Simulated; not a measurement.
# Cl2Cd2Co2, r2SCANh: a self-consistent calculation at fixed positions

Program: an electronic-structure code (development build), plane waves with its own PAW datasets. The cell is a known structure type with other elements put in, at an estimated volume. It was generated, and needn't be a real material.

## Input

Lengths are in Å, energies in eV and positions fractional. Keys for the starting density, mixing and convergence are left out.

```yaml
crystal:
  lattice:
    - [4.03765273, 0.0, 0.0]
    - [0.0, 4.03765273, 0.0]
    - [0.0, 0.0, 6.84382089]
  atoms:
    - { symbol: Cl, position: [0.0, 0.5, 0.635] }
    - { symbol: Cl, position: [0.5, 0.0, 0.365] }
    - { symbol: Cd, position: [0.0, 0.0, 0.0] }
    - { symbol: Cd, position: [0.5, 0.5, 0.0] }
    - { symbol: Co, position: [0.0, 0.5, 0.18], spin: 3.0 }
    - { symbol: Co, position: [0.5, 0.0, 0.82], spin: 3.0 }
kpoints:
  mp_grid: { grid: [3, 3, 2], shift: [0, 0, 0] }
magnetization:
  spin_polarized: true
scf:
  occupations: { method: gaussian, width: 0.2094 }
hamiltonian:
  pseudopotentials: { kind: paw }
  xc: r2scanh
basis:
  ecutwfc: 500
```

## Result

The hybrid ran on the mesh above. Its free energy and density were then corrected to a 5×5×3 mesh, by adding the change that an r2SCAN run showed between the two meshes.

- Free energy: -28961.1335 eV per cell, -4826.8556 eV per atom (its zero depends on the PAW datasets)
- Valence electrons: 88
- Spin: collinear
- Total spin moment of the cell: about 3.6 μB

Electrons near each atom are the smooth valence density's integral over a sphere (radii in Å: Cl 1.28, Cd 1.40, Co 1.39). The spheres may overlap, only waves up to 11 Å⁻¹ are summed, and the values aren't ionic charges. The spin moments are the program's own, from other spheres that don't overlap.

| Atom | Electrons | Spin moment, μB |
|---|---|---|
| Cl 1 | 6.16 | 0.01 |
| Cl 2 | 6.16 | 0.01 |
| Cd 3 | 19.23 | 0.00 |
| Cd 4 | 19.23 | 0.00 |
| Co 5 | 16.55 | 1.84 |
| Co 6 | 16.55 | 1.84 |

Long-wave Fourier components of the smooth valence density, as its integral over the cell times exp(-iG·r), in electrons:

| h k l | d, Å | Re | Im |
|---|---|---|---|
| 0 0 1 | 6.844 | 41.9 | 0.00 |
| 0 1 1 | 3.478 | 0.00 | 17.8 |
| 0 1 -1 | 3.478 | 0.00 | -17.8 |
| 1 0 1 | 3.478 | 0.00 | -17.8 |
| 1 0 -1 | 3.478 | 0.00 | 17.8 |
| 0 0 2 | 3.422 | 11.6 | 0.00 |
| 1 1 0 | 2.855 | -5.07 | 0.00 |
| 1 -1 0 | 2.855 | -5.24 | 0.00 |
| 1 1 1 | 2.635 | 18.0 | 0.00 |
| 1 1 -1 | 2.635 | 18.0 | 0.00 |
| 1 -1 1 | 2.635 | 17.9 | 0.00 |
| 1 -1 -1 | 2.635 | 17.9 | 0.00 |
| 0 1 2 | 2.611 | 0.00 | 23.8 |
| 0 1 -2 | 2.611 | 0.00 | -23.8 |

This state isn't known to be the ground state.
